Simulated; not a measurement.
# Al2Si2Hf, PBE: a self-consistent calculation at fixed positions

Program: an electronic-structure code (development build), plane waves with its own PAW datasets. The cell is a known structure type with other elements put in, at an estimated volume. It was generated, and needn't be a real material.

## Input

Lengths are in Å, energies in eV and positions fractional. Keys for the starting density, mixing and convergence are left out.

```yaml
crystal:
  lattice:
    - [0.0, 3.881709, 0.0]
    - [3.881709, 0.0, 0.0]
    - [1.940854, 1.940854, -5.007819]
  atoms:
    - { symbol: Al, position: [0.75, 0.25, 0.5] }
    - { symbol: Al, position: [0.25, 0.75, 0.5] }
    - { symbol: Si, position: [0.375, 0.375, 0.25] }
    - { symbol: Si, position: [0.625, 0.625, 0.75] }
    - { symbol: Hf, position: [0.0, 0.0, 0.0] }
kpoints:
  mp_grid: { grid: [5, 5, 4], shift: [0.5, 0.5, 0.0] }
magnetization:
  spin_polarized: false
scf:
  occupations: { method: methfessel_paxton, width: 0.0403 }
  lower_state_search: "off"
hamiltonian:
  pseudopotentials: { kind: paw }
  xc: pbe
basis:
  ecutwfc: 420
```

## Result

- Free energy: -18066.5608 eV per cell, -3613.3122 eV per atom (its zero depends on the PAW datasets)
- Energy extrapolated to zero smearing: -18066.5608 eV per cell
- Valence electrons: 40
- k-points at the start of the run: 33
- Spin: not polarised

Electrons near each atom are the smooth valence density's integral over a sphere (radii in Å: Al 1.40, Si 1.40, Hf 1.40). The spheres may overlap, only waves up to 11 Å⁻¹ are summed, and the values aren't ionic charges.

| Atom | Electrons |
|---|---|
| Al 1 | 2.86 |
| Al 2 | 2.86 |
| Si 3 | 3.95 |
| Si 4 | 3.95 |
| Hf 5 | 23.86 |

Long-wave Fourier components of the smooth valence density, as its integral over the cell times exp(-iG·r), in electrons:

| h k l | d, Å | Re | Im |
|---|---|---|---|
| 0 0 1 | 5.008 | 18.5 | 0.00 |
| 0 1 0 | 3.619 | 16.9 | 0.00 |
| 0 1 1 | 3.619 | 16.9 | 0.00 |
| 1 0 0 | 3.619 | 16.9 | 0.00 |
| 1 0 1 | 3.619 | 16.9 | 0.00 |
| 1 1 1 | 2.745 | 17.3 | 0.00 |
| 1 -1 0 | 2.745 | 17.3 | 0.00 |
| 0 1 2 | 2.531 | 16.2 | 0.00 |
| 0 1 -1 | 2.531 | 16.2 | 0.00 |
| 1 0 2 | 2.531 | 16.2 | 0.00 |
| 1 0 -1 | 2.531 | 16.2 | 0.00 |
| 0 0 2 | 2.504 | 14.2 | 0.00 |
| 1 1 0 | 2.407 | 14.7 | 0.00 |
| 1 1 2 | 2.407 | 14.7 | 0.00 |

This state isn't known to be the ground state.
